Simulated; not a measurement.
# CdNa4P2, BLYP: a self-consistent calculation at fixed positions

Program: an electronic-structure code (development build), plane waves with its own PAW datasets. The cell is a known structure type with other elements put in, at an estimated volume, with no exact symmetry. It was generated, and needn't be a real material.

## Input

Lengths are in Å, energies in eV and positions fractional. Keys for the starting density, mixing and convergence are left out.

```yaml
crystal:
  lattice:
    - [2.79081516, 4.97094548, -0.16677202]
    - [-2.88480352, 5.02521002, -0.08546168]
    - [-2.98221134, 1.46258511, 9.06695528]
  atoms:
    - { symbol: Cd, position: [0.990645, 0.992401, 0.005953] }
    - { symbol: Na, position: [0.348695, 0.222358, 0.180323] }
    - { symbol: Na, position: [0.610024, 0.791001, 0.826517] }
    - { symbol: P, position: [0.107077, 0.799885, 0.258225] }
    - { symbol: P, position: [0.931386, 0.192665, 0.734548] }
    - { symbol: Na, position: [0.227422, 0.565075, 0.619699] }
    - { symbol: Na, position: [0.807341, 0.391407, 0.377678] }
kpoints:
  mp_grid: { grid: [4, 4, 2], shift: [0.5, 0.0, 0.0] }
magnetization:
  spin_polarized: false
scf:
  occupations: { method: fermi_dirac }
hamiltonian:
  pseudopotentials: { kind: paw }
  xc: blyp
basis:
  ecutwfc: 420
```

## Result

- Free energy: -15749.3045 eV per cell, -2249.9006 eV per atom (its zero depends on the PAW datasets)
- Energy extrapolated to zero smearing: -15749.3002 eV per cell
- Valence electrons: 66
- k-points at the start of the run: 16
- Spin: not polarised

Electrons near each atom are the smooth valence density's integral over a sphere (radii in Å: Cd 1.40, Na 1.40, P 1.39). The spheres may overlap, only waves up to 11 Å⁻¹ are summed, and the values aren't ionic charges.

| Atom | Electrons |
|---|---|
| Cd 1 | 18.90 |
| Na 2 | 8.15 |
| Na 3 | 8.15 |
| P 4 | 4.37 |
| P 5 | 4.23 |
| Na 6 | 8.13 |
| Na 7 | 8.13 |

Long-wave Fourier components of the smooth valence density, as its integral over the cell times exp(-iG·r), in electrons:

| h k l | d, Å | Re | Im |
|---|---|---|---|
| 0 0 1 | 9.057 | 13.5 | -0.95 |
| 1 1 0 | 4.955 | 13.9 | 0.21 |
| 0 1 1 | 4.894 | 15.7 | 1.82 |
| 1 0 0 | 4.772 | 16.2 | -1.51 |
| 1 0 -1 | 4.677 | 12.3 | 3.44 |
| 0 1 0 | 4.672 | 9.34 | -1.04 |
| 1 1 1 | 4.611 | 8.47 | 0.43 |
| 0 0 2 | 4.528 | 0.99 | -1.14 |
| 1 1 -1 | 4.125 | 5.84 | 1.58 |
| 0 1 2 | 4.014 | 6.62 | 1.56 |
| 1 0 1 | 3.878 | 5.40 | -1.58 |
| 1 0 -2 | 3.729 | 38.1 | 3.54 |
| 0 1 -1 | 3.669 | 37.6 | 2.78 |
| 1 1 2 | 3.586 | 37.4 | 1.88 |

This state isn't known to be the ground state.
